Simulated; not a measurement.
# Y2Si2O7, PBE: a self-consistent calculation at fixed positions

Program: an electronic-structure code (development build), plane waves with its own PAW datasets. The cell is a slab in vacuum. It was generated, and needn't be a real material.

## Input

Lengths are in Å, energies in eV and positions fractional. Keys for the starting density, mixing and convergence are left out.

```yaml
crystal:
  lattice:
    - [7.232254, 0.0, 0.0]
    - [-2.203168, 6.341635, 0.0]
    - [0.0, 0.0, 12.996381]
  atoms:
    - { symbol: "Y", position: [0.987617, 0.471508, 0.23965] }
    - { symbol: "Y", position: [0.444983, 0.363644, 0.17701] }
    - { symbol: Si, position: [0.971555, 0.931542, 0.174867] }
    - { symbol: Si, position: [0.495484, 0.865673, 0.232447] }
    - { symbol: O, position: [0.718776, 0.917037, 0.212858] }
    - { symbol: O, position: [0.368143, 0.327361, 0.004714] }
    - { symbol: O, position: [0.424843, 0.026982, 0.156671] }
    - { symbol: O, position: [0.096749, 0.20637, 0.208197] }
    - { symbol: O, position: [0.79592, 0.430361, 0.093805] }
    - { symbol: O, position: [0.333663, 0.615732, 0.197127] }
    - { symbol: O, position: [0.003017, 0.904084, 0.055238] }
kpoints:
  mp_grid: { grid: [3, 3, 1], shift: [0.5, 0.5, 0.0] }
magnetization:
  spin_polarized: false
scf:
  occupations: { method: fermi_dirac }
  lower_state_search: "off"
hamiltonian:
  pseudopotentials: { kind: paw }
  xc: pbe
basis:
  ecutwfc: 420
```

## Result

- Free energy: -12939.2007 eV per cell, -1176.2910 eV per atom (its zero depends on the PAW datasets)
- Energy extrapolated to zero smearing: -12939.0075 eV per cell
- Valence electrons: 72
- k-points at the start of the run: 5
- Spin: not polarised

Electrons near each atom are the smooth valence density's integral over a sphere (radii in Å: Y 1.40, Si 1.40, O 0.95). The spheres may overlap, only waves up to 11 Å⁻¹ are summed, and the values aren't ionic charges.

| Atom | Electrons |
|---|---|
| Y 1 | 8.79 |
| Y 2 | 8.93 |
| Si 3 | 4.81 |
| Si 4 | 5.73 |
| O 5 | 5.84 |
| O 6 | 5.25 |
| O 7 | 5.68 |
| O 8 | 5.69 |
| O 9 | 5.36 |
| O 10 | 5.74 |
| O 11 | 5.58 |

Long-wave Fourier components of the smooth valence density, as its integral over the cell times exp(-iG·r), in electrons:

| h k l | d, Å | Re | Im |
|---|---|---|---|
| 0 0 1 | 12.996 | 32.6 | -53.7 |
| 1 0 0 | 6.832 | -0.38 | -6.12 |
| 0 0 2 | 6.498 | -22.9 | -34.9 |
| 0 1 0 | 6.342 | -4.95 | -8.94 |
| 1 0 1 | 6.047 | -5.27 | -3.54 |
| 1 0 -1 | 6.047 | 1.45 | -3.02 |
| 0 1 1 | 5.699 | -5.54 | -2.70 |
| 0 1 -1 | 5.699 | 3.25 | -9.91 |
| 1 -1 0 | 5.667 | 6.55 | 0.01 |
| 1 -1 1 | 5.194 | 14.3 | -7.30 |
| 1 -1 -1 | 5.194 | 2.57 | -8.18 |
| 1 0 2 | 4.708 | -1.47 | 4.60 |
| 1 0 -2 | 4.708 | 1.27 | -1.58 |
| 0 1 2 | 4.539 | -1.75 | -1.04 |

This state isn't known to be the ground state.
